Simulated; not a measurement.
# F3Mo, r2SCAN: a self-consistent calculation at fixed positions

Program: an electronic-structure code (development build), plane waves with its own PAW datasets. The cell matches entry 2311072 of the Crystallography Open Database, at 0.986 times its volume per atom.

## Input

Lengths are in Å, energies in eV and positions fractional. Keys for the starting density, mixing and convergence are left out.

```yaml
crystal:
  lattice:
    - [3.88005252, 0.0, 0.0]
    - [0.0, 3.88005252, 0.0]
    - [0.0, 0.0, 3.88005252]
  atoms:
    - { symbol: F, position: [0.5, 0.0, 0.0] }
    - { symbol: F, position: [0.0, 0.5, 0.0] }
    - { symbol: F, position: [0.0, 0.0, 0.5] }
    - { symbol: Mo, position: [0.0, 0.0, 0.0] }
kpoints:
  mp_grid: { grid: [5, 5, 5], shift: [0.5, 0.5, 0.5] }
magnetization:
  spin_polarized: false
scf:
  occupations: { method: fermi_dirac }
  lower_state_search: "off"
hamiltonian:
  pseudopotentials: { kind: paw }
  xc: r2scan
basis:
  ecutwfc: 500
```

## Result

- Free energy: -7396.7374 eV per cell, -1849.1843 eV per atom (its zero depends on the PAW datasets)
- Energy extrapolated to zero smearing: -7396.6942 eV per cell
- Valence electrons: 35
- k-points at the start of the run: 10
- Spin: not polarised

Electrons near each atom are the smooth valence density's integral over a sphere (radii in Å: F 0.96, Mo 1.40). The spheres may overlap, only waves up to 11 Å⁻¹ are summed, and the values aren't ionic charges.

| Atom | Electrons |
|---|---|
| F 1 | 6.85 |
| F 2 | 6.85 |
| F 3 | 6.85 |
| Mo 4 | 13.49 |

Long-wave Fourier components of the smooth valence density, as the integral over the cell of the density times exp(-iG·r), in electrons:

| h k l | d, Å | Re | Im |
|---|---|---|---|
| 0 0 1 | 3.880 | 15.5 | 0.00 |
| 0 1 0 | 3.880 | 15.5 | 0.00 |
| 1 0 0 | 3.880 | 15.5 | 0.00 |
| 0 1 1 | 2.744 | 1.78 | 0.00 |
| 0 1 -1 | 2.744 | 1.78 | 0.00 |
| 1 0 1 | 2.744 | 1.78 | 0.00 |
| 1 0 -1 | 2.744 | 1.78 | 0.00 |
| 1 1 0 | 2.744 | 1.78 | 0.00 |
| 1 -1 0 | 2.744 | 1.78 | 0.00 |
| 1 1 1 | 2.240 | -8.00 | 0.00 |
| 1 1 -1 | 2.240 | -8.00 | 0.00 |
| 1 -1 1 | 2.240 | -8.00 | 0.00 |
| 1 -1 -1 | 2.240 | -8.00 | 0.00 |
| 0 0 2 | 1.940 | 15.8 | 0.00 |

This state isn't known to be the ground state.
